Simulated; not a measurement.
# Co2Sb4, PBE: a self-consistent calculation at fixed positions

Program: an electronic-structure code (development build), plane waves with its own PAW datasets. The cell is a known structure type with other elements put in, then strained and with its atoms displaced. It was generated, and needn't be a real material.

## Input

Lengths are in Å, energies in eV and positions fractional. Keys for the starting density, mixing and convergence are left out.

```yaml
crystal:
  lattice:
    - [5.785745, 0.20761, 0.159828]
    - [0.232828, 6.269716, 0.019334]
    - [0.085374, 0.009209, 2.969861]
  atoms:
    - { symbol: Co, position: [0.006956, 0.99469, 0.947484] }
    - { symbol: Co, position: [0.512436, 0.518819, 0.499056] }
    - { symbol: Sb, position: [0.231641, 0.374468, 0.9735] }
    - { symbol: Sb, position: [0.786959, 0.677287, 0.949839] }
    - { symbol: Sb, position: [0.672515, 0.147286, 0.410368] }
    - { symbol: Sb, position: [0.344738, 0.84834, 0.577429] }
kpoints:
  mp_grid: { grid: [3, 3, 6], shift: [0.0, 0.5, 0.0] }
magnetization:
  spin_polarized: false
scf:
  occupations: { method: gaussian, width: 0.0648 }
  lower_state_search: "off"
hamiltonian:
  pseudopotentials: { kind: paw }
  xc: pbe
basis:
  ecutwfc: 420
```

## Result

- Free energy: -36188.1095 eV per cell, -6031.3516 eV per atom (its zero depends on the PAW datasets)
- Energy extrapolated to zero smearing: -36188.1053 eV per cell
- Valence electrons: 94
- k-points at the start of the run: 28
- Spin: not polarised

Electrons near each atom are the smooth valence density's integral over a sphere (radii in Å: Co 1.39, Sb 1.40). The spheres may overlap, only waves up to 11 Å⁻¹ are summed, and the values aren't ionic charges.

| Atom | Electrons |
|---|---|
| Co 1 | 17.00 |
| Co 2 | 17.67 |
| Sb 3 | 13.30 |
| Sb 4 | 13.40 |
| Sb 5 | 13.37 |
| Sb 6 | 13.53 |

Long-wave Fourier components of the smooth valence density, as the integral over the cell of the density times exp(-iG·r), in electrons:

| h k l | d, Å | Re | Im |
|---|---|---|---|
| 0 1 0 | 6.257 | 0.54 | 5.03 |
| 1 0 0 | 5.767 | -8.59 | 0.98 |
| 1 1 0 | 4.403 | 17.9 | 1.11 |
| 1 -1 0 | 4.095 | 22.2 | 2.55 |
| 0 2 0 | 3.129 | 14.3 | -0.41 |
| 0 0 1 | 2.966 | 1.08 | 7.64 |
| 2 0 0 | 2.884 | 0.69 | -0.24 |
| 1 2 0 | 2.838 | 30.6 | -1.79 |
| 1 0 1 | 2.700 | 39.2 | 2.58 |
| 2 1 0 | 2.694 | -11.4 | 2.94 |
| 0 1 1 | 2.684 | -2.02 | 1.31 |
| 0 1 -1 | 2.677 | 13.8 | -1.63 |
| 1 -2 0 | 2.670 | -25.7 | -6.56 |
| 1 0 -1 | 2.580 | 26.3 | -6.33 |

This state isn't known to be the ground state. Spin polarisation was switched off, and a magnetic state may lie much lower.
